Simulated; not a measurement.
# Sn2AuNi2, HSE06: a self-consistent calculation at fixed positions

Program: an electronic-structure code (development build), plane waves with its own PAW datasets. The cell is a known structure type with other elements put in, at an estimated volume. It was generated, and needn't be a real material.

## Input

Lengths are in Å, energies in eV and positions fractional. Keys for the starting density, mixing and convergence are left out.

```yaml
crystal:
  lattice:
    - [0.0, 4.234398, 0.0]
    - [4.234398, 0.0, 0.0]
    - [2.117199, 2.117199, -4.857414]
  atoms:
    - { symbol: Sn, position: [0.38, 0.38, 0.24] }
    - { symbol: Sn, position: [0.62, 0.62, 0.76] }
    - { symbol: Au, position: [0.0, 0.0, 0.0] }
    - { symbol: Ni, position: [0.75, 0.25, 0.5] }
    - { symbol: Ni, position: [0.25, 0.75, 0.5] }
kpoints:
  mp_grid: { grid: [3, 3, 2], shift: [0, 0, 0] }
magnetization:
  spin_polarized: false
scf:
  occupations: { method: fermi_dirac, width: 0.0264 }
hamiltonian:
  pseudopotentials: { kind: paw }
  xc: hse06
basis:
  ecutwfc: 420
```

## Result

The hybrid ran on the mesh above. Its free energy and density were then corrected to a 5×5×4 mesh, by adding the change that a PBE run showed between the two meshes.

- Free energy: -36882.0290 eV per cell, -7376.4058 eV per atom (its zero depends on the PAW datasets)
- Valence electrons: 83
- k-points at the start of the run: 8
- Spin: not polarised

Electrons near each atom are the smooth valence density's integral over a sphere (radii in Å: Sn 1.40, Au 1.40, Ni 1.38). The spheres may overlap, only waves up to 11 Å⁻¹ are summed, and the values aren't ionic charges.

| Atom | Electrons |
|---|---|
| Sn 1 | 12.75 |
| Sn 2 | 12.75 |
| Au 3 | 17.66 |
| Ni 4 | 17.83 |
| Ni 5 | 17.83 |

Long-wave Fourier components of the smooth valence density, as its integral over the cell times exp(-iG·r), in electrons:

| h k l | d, Å | Re | Im |
|---|---|---|---|
| 0 0 1 | 4.857 | -15.2 | 0.00 |
| 0 1 0 | 3.882 | -0.24 | 0.00 |
| 0 1 1 | 3.882 | -0.23 | 0.00 |
| 1 0 0 | 3.882 | -0.24 | 0.00 |
| 1 0 1 | 3.882 | -0.23 | 0.00 |
| 1 1 1 | 2.994 | 0.63 | 0.00 |
| 1 -1 0 | 2.994 | 0.63 | 0.00 |
| 0 1 2 | 2.572 | 19.0 | 0.00 |
| 0 1 -1 | 2.572 | 19.0 | 0.00 |
| 1 0 2 | 2.572 | 19.0 | 0.00 |
| 1 0 -1 | 2.572 | 19.0 | 0.00 |
| 1 1 0 | 2.549 | 35.9 | 0.00 |
| 1 1 2 | 2.549 | 35.9 | 0.00 |
| 1 -1 1 | 2.549 | 35.9 | 0.00 |

This state isn't known to be the ground state.
